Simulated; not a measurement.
# CaF6Pd, LDA with spin-orbit coupling: a self-consistent calculation at fixed positions

Program: an electronic-structure code (development build), plane waves with its own PAW datasets. The cell is strained, with displaced atoms. It was generated, and needn't be a real material.

## Input

Lengths are in Å, energies in eV and positions fractional. Keys for the starting density, mixing and convergence are left out.

```yaml
crystal:
  lattice:
    - [2.547845, 4.359764, 0.011193]
    - [-2.574846, 4.375354, -0.030266]
    - [-2.526997, 1.453326, 4.679963]
  atoms:
    - { symbol: Ca, position: [0.495337, 0.996792, 0.50615] }
    - { symbol: F, position: [0.231907, 0.846211, 0.772212] }
    - { symbol: F, position: [0.909898, 0.424403, 0.804778] }
    - { symbol: F, position: [0.602255, 0.14086, 0.760908] }
    - { symbol: F, position: [0.754448, 0.145395, 0.217769] }
    - { symbol: F, position: [0.069164, 0.560377, 0.208206] }
    - { symbol: F, position: [0.366506, 0.861382, 0.214252] }
    - { symbol: Pd, position: [0.004858, 0.024226, 0.005411], spin: 1, spin_axis: [0.50456, 0.86338, 0.00222] }
kpoints:
  mp_grid: { grid: [4, 5, 4], shift: [0.5, 0.5, 0.5] }
magnetization:
  noncollinear: true
  spin_orbit: true
scf:
  occupations: { method: methfessel_paxton, width: 0.0924 }
hamiltonian:
  pseudopotentials: { kind: paw_fr }
  xc: lda
total_charge: -1
basis:
  ecutwfc: 420
```

## Result

- Free energy: -13374.5431 eV per cell, -1671.8179 eV per atom (its zero depends on the PAW datasets)
- Energy extrapolated to zero smearing: -13374.5431 eV per cell
- Valence electrons: 71
- k-points at the start of the run: 80
- Spin: spinor wavefunctions
- Total spin moment of the cell: about (0.5, 0.9, 0.0) μB

Electrons near each atom are the smooth valence density's integral over a sphere (radii in Å: Ca 1.40, F 0.96, Pd 1.40). The spheres may overlap, only waves up to 11 Å⁻¹ are summed, and the values aren't ionic charges. The spin moments are the program's own, under a smooth weight round each atom that overlaps its neighbours', so an atom can show some of a neighbour's spin and they needn't add up to the total.

| Atom | Electrons | Spin moment (x, y, z), μB |
|---|---|---|
| Ca 1 | 8.93 | 0.01, 0.02, 0.00 |
| F 2 | 6.75 | 0.06, 0.10, 0.00 |
| F 3 | 7.02 | 0.03, 0.06, 0.00 |
| F 4 | 6.73 | 0.05, 0.08, 0.00 |
| F 5 | 6.83 | 0.07, 0.13, 0.00 |
| F 6 | 6.73 | 0.01, 0.01, 0.00 |
| F 7 | 6.88 | 0.09, 0.16, 0.00 |
| Pd 8 | 19.78 | 0.30, 0.52, 0.00 |

Long-wave Fourier components of the smooth valence density, as its integral over the cell times exp(-iG·r), in electrons:

| h k l | d, Å | Re | Im |
|---|---|---|---|
| 0 0 1 | 4.703 | 15.0 | -0.14 |
| 1 0 0 | 4.221 | 9.39 | -0.80 |
| 0 1 1 | 4.207 | 10.1 | -2.05 |
| 1 1 0 | 4.177 | 10.3 | -2.83 |
| 0 1 0 | 3.780 | 23.6 | -2.25 |
| 1 0 -1 | 3.718 | 23.2 | 1.48 |
| 1 1 1 | 3.706 | 22.6 | -3.34 |
| 1 0 1 | 2.770 | 16.4 | -1.44 |
| 1 1 -1 | 2.750 | 12.5 | -2.66 |
| 0 1 2 | 2.738 | 13.1 | -4.32 |
| 1 -1 -1 | 2.561 | 0.80 | 1.61 |
| 1 2 1 | 2.538 | -1.08 | -5.47 |
| 2 1 0 | 2.525 | 1.64 | -3.77 |
| 0 1 -1 | 2.398 | 0.61 | -1.42 |

This state isn't known to be the ground state.
